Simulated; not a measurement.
# AgTe, r2SCAN: a self-consistent calculation at fixed positions

Program: an electronic-structure code (development build), plane waves with its own PAW datasets. The cell is a known structure type with other elements put in, then strained and with its atoms displaced. It was generated, and needn't be a real material.

## Input

Lengths are in Å, energies in eV and positions fractional. Keys for the starting density, mixing and convergence are left out.

```yaml
crystal:
  lattice:
    - [0.050934, 2.892079, 2.855213]
    - [2.920056, -0.000188, 2.906336]
    - [2.907464, 2.930609, 0.012404]
  atoms:
    - { symbol: Ag, position: [0.983529, 0.031119, 0.954288] }
    - { symbol: Te, position: [0.24982, 0.266729, 0.221027] }
kpoints:
  mp_grid: { grid: [6, 5, 5], shift: [0.5, 0.5, 0.0] }
magnetization:
  spin_polarized: false
scf:
  occupations: { method: fermi_dirac }
  lower_state_search: "off"
hamiltonian:
  pseudopotentials: { kind: paw }
  xc: r2scan
basis:
  ecutwfc: 500
```

## Result

- Free energy: -14597.7873 eV per cell, -7298.8937 eV per atom (its zero depends on the PAW datasets)
- Energy extrapolated to zero smearing: -14597.7661 eV per cell
- Valence electrons: 35
- k-points at the start of the run: 75
- Spin: not polarised

Electrons near each atom are the smooth valence density's integral over a sphere (radii in Å: Ag 1.40, Te 1.40). The spheres may overlap, only waves up to 11 Å⁻¹ are summed, and the values aren't ionic charges.

| Atom | Electrons |
|---|---|
| Ag 1 | 18.54 |
| Te 2 | 14.43 |

Long-wave Fourier components of the smooth valence density, as the integral over the cell of the density times exp(-iG·r), in electrons:

| h k l | d, Å | Re | Im |
|---|---|---|---|
| 0 1 0 | 3.363 | 12.2 | -12.9 |
| 1 1 1 | 3.363 | 12.5 | 12.9 |
| 0 0 1 | 3.343 | 14.8 | -6.21 |
| 1 0 0 | 3.284 | 13.3 | -8.69 |
| 1 0 1 | 2.911 | 2.41 | 3.05 |
| 0 1 1 | 2.888 | 3.15 | 0.42 |
| 1 1 0 | 2.874 | 3.17 | -0.18 |
| 1 1 2 | 2.064 | 13.7 | 5.64 |
| 1 2 1 | 2.060 | 14.9 | -0.17 |
| 0 1 -1 | 2.059 | 13.6 | -5.79 |
| 1 -1 0 | 2.036 | 14.3 | 3.18 |
| 2 1 1 | 2.031 | 14.2 | 3.00 |
| 1 0 -1 | 2.015 | 14.2 | -2.62 |
| 1 0 2 | 1.762 | 3.55 | 8.94 |

This state isn't known to be the ground state.
